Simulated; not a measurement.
# W, a composed functional: a self-consistent calculation at fixed positions

Program: an electronic-structure code (development build), plane waves with its own PAW datasets. The cell matches entry 9006514 of the Crystallography Open Database, at 1.017 times its volume per atom.

## Input

Lengths are in Å, energies in eV and positions fractional. Keys for the starting density, mixing and convergence are left out.

```yaml
crystal:
  lattice:
    - [-1.61730099, 1.61730099, 1.61730099]
    - [1.61730099, -1.61730099, 1.61730099]
    - [1.61730099, 1.61730099, -1.61730099]
  atoms:
    - { symbol: W, position: [0.0, 0.0, 0.0], spin: 1.0 }
kpoints:
  mp_grid: { grid: [5, 5, 5], shift: [0, 0, 0] }
magnetization:
  spin_polarized: true
scf:
  occupations: { method: gaussian, width: 0.1207 }
hamiltonian:
  pseudopotentials: { kind: paw }
  xc:
    exchange: pbe
    correlation: pbe
    exx: { coeff: 0.318, omega: 0.243 }
basis:
  ecutwfc: 420
```

## Result

The hybrid ran on the mesh above. Its free energy and density were then corrected to a 8×8×8 mesh, by adding the change that a PBE run showed between the two meshes.

- Free energy: -10385.9511 eV per cell, -10385.9511 eV per atom (its zero depends on the PAW datasets)
- Valence electrons: 14
- k-points at the start of the run: 10
- Spin: collinear, with every site's spin moment under 0.01 μB

Electrons near each atom are the smooth valence density's integral over a sphere (radii in Å: W 1.40). The spheres may overlap, only waves up to 11 Å⁻¹ are summed, and the values aren't ionic charges.

| Atom | Electrons |
|---|---|
| W 1 | 12.46 |

Long-wave Fourier components of the smooth valence density, as its integral over the cell times exp(-iG·r), in electrons:

| h k l | d, Å | Re | Im |
|---|---|---|---|
| 0 0 1 | 2.287 | 4.91 | 0.00 |
| 0 1 0 | 2.287 | 4.91 | 0.00 |
| 0 1 -1 | 2.287 | 4.91 | 0.00 |
| 1 0 0 | 2.287 | 4.91 | 0.00 |
| 1 0 -1 | 2.287 | 4.91 | 0.00 |
| 1 -1 0 | 2.287 | 4.91 | 0.00 |
| 1 1 -1 | 1.617 | 2.24 | 0.00 |
| 1 -1 1 | 1.617 | 2.24 | 0.00 |
| 1 -1 -1 | 1.617 | 2.24 | 0.00 |
| 0 2 -1 | 1.321 | 1.13 | 0.00 |
| 1 1 0 | 1.321 | 1.13 | 0.00 |
| 1 1 -2 | 1.321 | 1.13 | 0.00 |
| 2 0 -1 | 1.321 | 1.13 | 0.00 |
| 0 1 1 | 1.321 | 1.13 | 0.00 |

This state isn't known to be the ground state.
